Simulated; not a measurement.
# Zn2Na2Sb2, HSE06: a self-consistent calculation at fixed positions

Program: an electronic-structure code (development build), plane waves with its own PAW datasets. The cell matches entry 7221369 of the Crystallography Open Database, at 1.003 times its volume per atom.

## Input

Lengths are in Å, energies in eV and positions fractional. Keys for the starting density, mixing and convergence are left out.

```yaml
crystal:
  lattice:
    - [4.445084, 0.0, 0.0]
    - [0.0, 4.445084, 0.0]
    - [0.0, 0.0, 7.498576]
  atoms:
    - { symbol: Zn, position: [0.75, 0.25, 0.5] }
    - { symbol: Zn, position: [0.25, 0.75, 0.5] }
    - { symbol: Na, position: [0.25, 0.25, 0.153] }
    - { symbol: Na, position: [0.75, 0.75, 0.847] }
    - { symbol: Sb, position: [0.25, 0.25, 0.721] }
    - { symbol: Sb, position: [0.75, 0.75, 0.279] }
kpoints:
  mp_grid: { grid: [2, 2, 1], shift: [0, 0, 0] }
magnetization:
  spin_polarized: false
scf:
  occupations: { method: methfessel_paxton, width: 0.0122 }
hamiltonian:
  pseudopotentials: { kind: paw }
  xc: hse06
basis:
  ecutwfc: 420
```

## Result

The hybrid ran on the mesh above. Its free energy and density were then corrected to a 4×4×3 mesh, by adding the change that a PBE run showed between the two meshes.

- Free energy: -22590.5283 eV per cell, -3765.0880 eV per atom (its zero depends on the PAW datasets)
- Valence electrons: 72
- k-points at the start of the run: 3
- Spin: not polarised

Electrons near each atom are the smooth valence density's integral over a sphere (radii in Å: Zn 1.40, Na 1.40, Sb 1.40). The spheres may overlap, only waves up to 11 Å⁻¹ are summed, and the values aren't ionic charges.

| Atom | Electrons |
|---|---|
| Zn 1 | 11.16 |
| Zn 2 | 11.16 |
| Na 3 | 8.23 |
| Na 4 | 8.23 |
| Sb 5 | 13.20 |
| Sb 6 | 13.20 |

Long-wave Fourier components of the smooth valence density, as its integral over the cell times exp(-iG·r), in electrons:

| h k l | d, Å | Re | Im |
|---|---|---|---|
| 0 0 1 | 7.499 | -17.7 | 0.00 |
| 0 1 1 | 3.824 | 9.12 | 0.00 |
| 0 1 -1 | 3.824 | -9.12 | 0.00 |
| 1 0 1 | 3.824 | 9.12 | 0.00 |
| 1 0 -1 | 3.824 | -9.12 | 0.00 |
| 0 0 2 | 3.749 | -5.89 | 0.00 |
| 1 1 0 | 3.143 | -14.7 | 0.00 |
| 1 -1 0 | 3.143 | 14.7 | 0.00 |
| 1 1 1 | 2.899 | -21.0 | 0.00 |
| 1 1 -1 | 2.899 | -21.0 | 0.00 |
| 1 -1 1 | 2.899 | 21.0 | 0.00 |
| 1 -1 -1 | 2.899 | 21.0 | 0.00 |
| 0 1 2 | 2.866 | -18.3 | 0.00 |
| 0 1 -2 | 2.866 | 18.3 | 0.00 |

This state isn't known to be the ground state.
